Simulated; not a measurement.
# Gd2C4Co2, a composed functional: a self-consistent calculation at fixed positions

Program: an electronic-structure code (development build), plane waves with its own PAW datasets. The cell is disordered. It was generated, and needn't be a real material.

## Input

Lengths are in Å, energies in eV and positions fractional. Keys for the starting density, mixing and convergence are left out.

```yaml
crystal:
  lattice:
    - [5.165433, -0.012017, -0.025562]
    - [-0.818399, 4.401478, -0.259771]
    - [0.104952, 0.152054, 4.608369]
  atoms:
    - { symbol: Gd, position: [0.540932, 0.847415, 0.602001] }
    - { symbol: Gd, position: [0.980889, 0.577268, 0.278816] }
    - { symbol: C, position: [0.841197, 0.157851, 0.937046] }
    - { symbol: C, position: [0.0856, 0.884968, 0.733923] }
    - { symbol: Co, position: [0.406761, 0.308434, 0.311556] }
    - { symbol: Co, position: [0.192118, 0.343728, 0.758898] }
    - { symbol: C, position: [0.552504, 0.30098, 0.905372] }
    - { symbol: C, position: [0.294373, 0.958896, 0.029801] }
kpoints:
  mp_grid: { grid: [4, 4, 4], shift: [0.5, 0.0, 0.5] }
magnetization:
  spin_polarized: false
scf:
  occupations: { method: gaussian, width: 0.2827 }
  lower_state_search: "off"
hamiltonian:
  pseudopotentials: { kind: paw }
  xc: { exchange: rpbe, correlation: none }
basis:
  ecutwfc: 420
```

## Result

- Free energy: -29644.1875 eV per cell, -3705.5234 eV per atom (its zero depends on the PAW datasets)
- Energy extrapolated to zero smearing: -29643.5870 eV per cell
- Valence electrons: 86
- k-points at the start of the run: 32
- Spin: not polarised

Electrons near each atom are the smooth valence density's integral over a sphere (radii in Å: Gd 1.40, C 1.06, Co 1.39). The spheres may overlap, only waves up to 11 Å⁻¹ are summed, and the values aren't ionic charges.

| Atom | Electrons |
|---|---|
| Gd 1 | 16.17 |
| Gd 2 | 16.04 |
| C 3 | 3.66 |
| C 4 | 3.65 |
| Co 5 | 17.04 |
| Co 6 | 17.18 |
| C 7 | 3.73 |
| C 8 | 3.74 |

Long-wave Fourier components of the smooth valence density, as its integral over the cell times exp(-iG·r), in electrons:

| h k l | d, Å | Re | Im |
|---|---|---|---|
| 1 0 0 | 5.076 | -6.26 | -18.2 |
| 0 0 1 | 4.610 | -10.0 | 1.26 |
| 0 1 0 | 4.406 | -11.5 | -11.0 |
| 1 -1 0 | 3.680 | 3.11 | 2.55 |
| 1 0 1 | 3.434 | 14.5 | -1.49 |
| 1 0 -1 | 3.392 | 5.05 | 1.54 |
| 0 1 -1 | 3.229 | 1.05 | -19.9 |
| 0 1 1 | 3.143 | 0.52 | 4.41 |
| 1 1 0 | 3.060 | -27.1 | 12.2 |
| 1 -1 1 | 2.921 | -27.2 | -0.39 |
| 1 -1 -1 | 2.833 | 24.4 | -9.02 |
| 1 1 -1 | 2.563 | -2.94 | 0.86 |
| 2 0 0 | 2.538 | 12.5 | 0.62 |
| 1 1 1 | 2.537 | 22.5 | -2.43 |

This state isn't known to be the ground state.
